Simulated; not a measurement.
# Sn2Se2Rh3, LDA +U with spin-orbit coupling: a self-consistent calculation at fixed positions

Program: an electronic-structure code (development build), plane waves with its own PAW datasets. The cell is a known structure type with other elements put in, then strained and with its atoms displaced. It was generated, and needn't be a real material.

## Input

Lengths are in Å, energies in eV and positions fractional. Keys for the starting density, mixing and convergence are left out.

```yaml
crystal:
  lattice:
    - [2.787433, 1.605295, 4.748319]
    - [-2.861957, 1.685956, 4.765682]
    - [0.032593, -3.233341, 4.736235]
  atoms:
    - { symbol: Sn, position: [0.505434, 0.508052, 0.489109] }
    - { symbol: Se, position: [0.208717, 0.22589, 0.217168] }
    - { symbol: Se, position: [0.780249, 0.780553, 0.789635] }
    - { symbol: Rh, position: [0.509373, 0.502309, 0.9931], spin: 1, spin_axis: [0.00568, -0.56381, 0.82588] }
    - { symbol: Rh, position: [0.008872, 0.494323, 0.5141], spin: 1, spin_axis: [0.00568, -0.56381, 0.82588] }
    - { symbol: Rh, position: [0.499718, 0.998729, 0.495657], spin: 1, spin_axis: [0.00568, -0.56381, 0.82588] }
    - { symbol: Sn, position: [0.006961, 0.986655, 0.997986] }
kpoints:
  mp_grid: { grid: [4, 4, 4], shift: [0.0, 0.0, 0.0] }
magnetization:
  noncollinear: true
  spin_orbit: true
scf:
  occupations: { method: fermi_dirac }
hamiltonian:
  pseudopotentials: { kind: paw_fr }
  xc: lda
  hubbard:
    projectors: all-electron-ortho-atomic
    sites: [{ species: Rh, l: d, u_eff: 1.6 }]
basis:
  ecutwfc: 420
```

## Result

- Free energy: -41370.8516 eV per cell, -5910.1217 eV per atom (its zero depends on the PAW datasets)
- Energy extrapolated to zero smearing: -41370.7920 eV per cell
- Valence electrons: 111
- k-points at the start of the run: 64
- Spin: spinor wavefunctions, with every site's spin moment under 0.01 μB

Electrons near each atom are the smooth valence density's integral over a sphere (radii in Å: Sn 1.40, Se 1.40, Rh 1.40). The spheres may overlap, only waves up to 11 Å⁻¹ are summed, and the values aren't ionic charges.

| Atom | Electrons |
|---|---|
| Sn 1 | 12.14 |
| Se 2 | 15.37 |
| Se 3 | 15.48 |
| Rh 4 | 16.60 |
| Rh 5 | 16.62 |
| Rh 6 | 16.54 |
| Sn 7 | 12.22 |

Eigenvalues of the Hubbard occupation matrices (spin and orbital together):

- Rh 4 4d: 0.70 0.70 0.82 0.82 0.85 0.85 0.90 0.90 0.95 0.95
- Rh 5 4d: 0.70 0.70 0.81 0.81 0.85 0.85 0.90 0.90 0.95 0.95
- Rh 6 4d: 0.70 0.70 0.82 0.82 0.85 0.85 0.90 0.90 0.95 0.95

Long-wave Fourier components of the smooth valence density, as its integral over the cell times exp(-iG·r), in electrons:

| h k l | d, Å | Re | Im |
|---|---|---|---|
| 1 1 1 | 4.750 | 26.2 | -0.56 |
| 0 1 0 | 4.689 | -9.37 | 1.17 |
| 0 0 1 | 4.603 | -7.75 | 0.72 |
| 1 0 0 | 4.572 | -7.88 | 0.11 |
| 1 0 1 | 4.047 | -15.7 | 2.20 |
| 1 1 0 | 4.040 | -16.4 | -1.61 |
| 0 1 1 | 3.999 | -16.3 | 0.56 |
| 1 2 1 | 2.904 | 20.1 | 1.88 |
| 1 1 2 | 2.866 | 19.3 | 2.02 |
| 2 1 1 | 2.865 | 19.0 | -1.11 |
| 0 1 -1 | 2.853 | 26.0 | 1.72 |
| 1 -1 0 | 2.824 | 25.9 | 0.86 |
| 1 0 -1 | 2.784 | 25.6 | 0.40 |
| 2 2 1 | 2.470 | 7.46 | 1.21 |

This state isn't known to be the ground state.
